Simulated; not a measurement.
# Sb4Ce4Te4, a composed functional: a self-consistent calculation at fixed positions

Program: an electronic-structure code (development build), plane waves with its own PAW datasets. The cell is strained, with displaced atoms. It was generated, and needn't be a real material.

## Input

Lengths are in Å, energies in eV and positions fractional. Keys for the starting density, mixing and convergence are left out.

```yaml
crystal:
  lattice:
    - [19.161806, -0.008051, 0.129971]
    - [-0.00184, 4.295531, 0.026759]
    - [0.029802, 0.026845, 4.350306]
  atoms:
    - { symbol: Sb, position: [0.512701, 0.813467, 0.234805] }
    - { symbol: Sb, position: [0.004933, 0.215797, 0.761481] }
    - { symbol: Sb, position: [0.017313, 0.754506, 0.263727] }
    - { symbol: Sb, position: [0.502278, 0.235991, 0.798604] }
    - { symbol: Ce, position: [0.361862, 0.252354, 0.237218] }
    - { symbol: Ce, position: [0.157477, 0.727823, 0.726501] }
    - { symbol: Ce, position: [0.856049, 0.240025, 0.33713] }
    - { symbol: Ce, position: [0.640927, 0.818998, 0.765162] }
    - { symbol: Te, position: [0.1692, 0.27833, 0.306016] }
    - { symbol: Te, position: [0.333552, 0.763799, 0.749944] }
    - { symbol: Te, position: [0.685652, 0.224767, 0.24332] }
    - { symbol: Te, position: [0.810154, 0.718162, 0.754025] }
kpoints:
  mp_grid: { grid: [1, 4, 4], shift: [0.5, 0.0, 0.5] }
magnetization:
  spin_polarized: false
scf:
  occupations: { method: methfessel_paxton, width: 0.0529 }
  lower_state_search: "off"
hamiltonian:
  pseudopotentials: { kind: paw }
  xc: { exchange: { rpw86: 0.16, b88: 0.84 }, correlation: vwn5 }
basis:
  ecutwfc: 420
```

## Result

- Free energy: -81237.8761 eV per cell, -6769.8230 eV per atom (its zero depends on the PAW datasets)
- Energy extrapolated to zero smearing: -81237.8767 eV per cell
- Valence electrons: 172
- k-points at the start of the run: 8
- Spin: not polarised

Electrons near each atom are the smooth valence density's integral over a sphere (radii in Å: Sb 1.40, Ce 1.40, Te 1.40). The spheres may overlap, only waves up to 11 Å⁻¹ are summed, and the values aren't ionic charges.

| Atom | Electrons |
|---|---|
| Sb 1 | 13.28 |
| Sb 2 | 13.15 |
| Sb 3 | 13.15 |
| Sb 4 | 13.28 |
| Ce 5 | 9.36 |
| Ce 6 | 9.45 |
| Ce 7 | 9.36 |
| Ce 8 | 9.42 |
| Te 9 | 14.42 |
| Te 10 | 14.35 |
| Te 11 | 14.37 |
| Te 12 | 14.36 |

Long-wave Fourier components of the smooth valence density, as the integral over the cell of the density times exp(-iG·r), in electrons:

| h k l | d, Å | Re | Im |
|---|---|---|---|
| 1 0 0 | 19.160 | -1.97 | 0.61 |
| 2 0 0 | 9.580 | 8.36 | -6.23 |
| 3 0 0 | 6.387 | -1.33 | -10.1 |
| 4 0 0 | 4.790 | 6.48 | -7.78 |
| 0 0 1 | 4.350 | -2.69 | 1.37 |
| 0 1 0 | 4.295 | 8.92 | -1.18 |
| 1 0 1 | 4.254 | -10.4 | 1.07 |
| 1 0 -1 | 4.229 | -10.5 | 4.25 |
| 1 -1 0 | 4.192 | -9.16 | 5.98 |
| 1 1 0 | 4.190 | -6.67 | 2.67 |
| 2 0 1 | 3.981 | -7.36 | -1.44 |
| 2 0 -1 | 3.940 | 20.9 | 2.60 |
| 2 -1 0 | 3.921 | 16.3 | -0.65 |
| 2 1 0 | 3.918 | 0.43 | -4.91 |

This state isn't known to be the ground state. Spin polarisation was switched off, and a magnetic state may lie much lower.
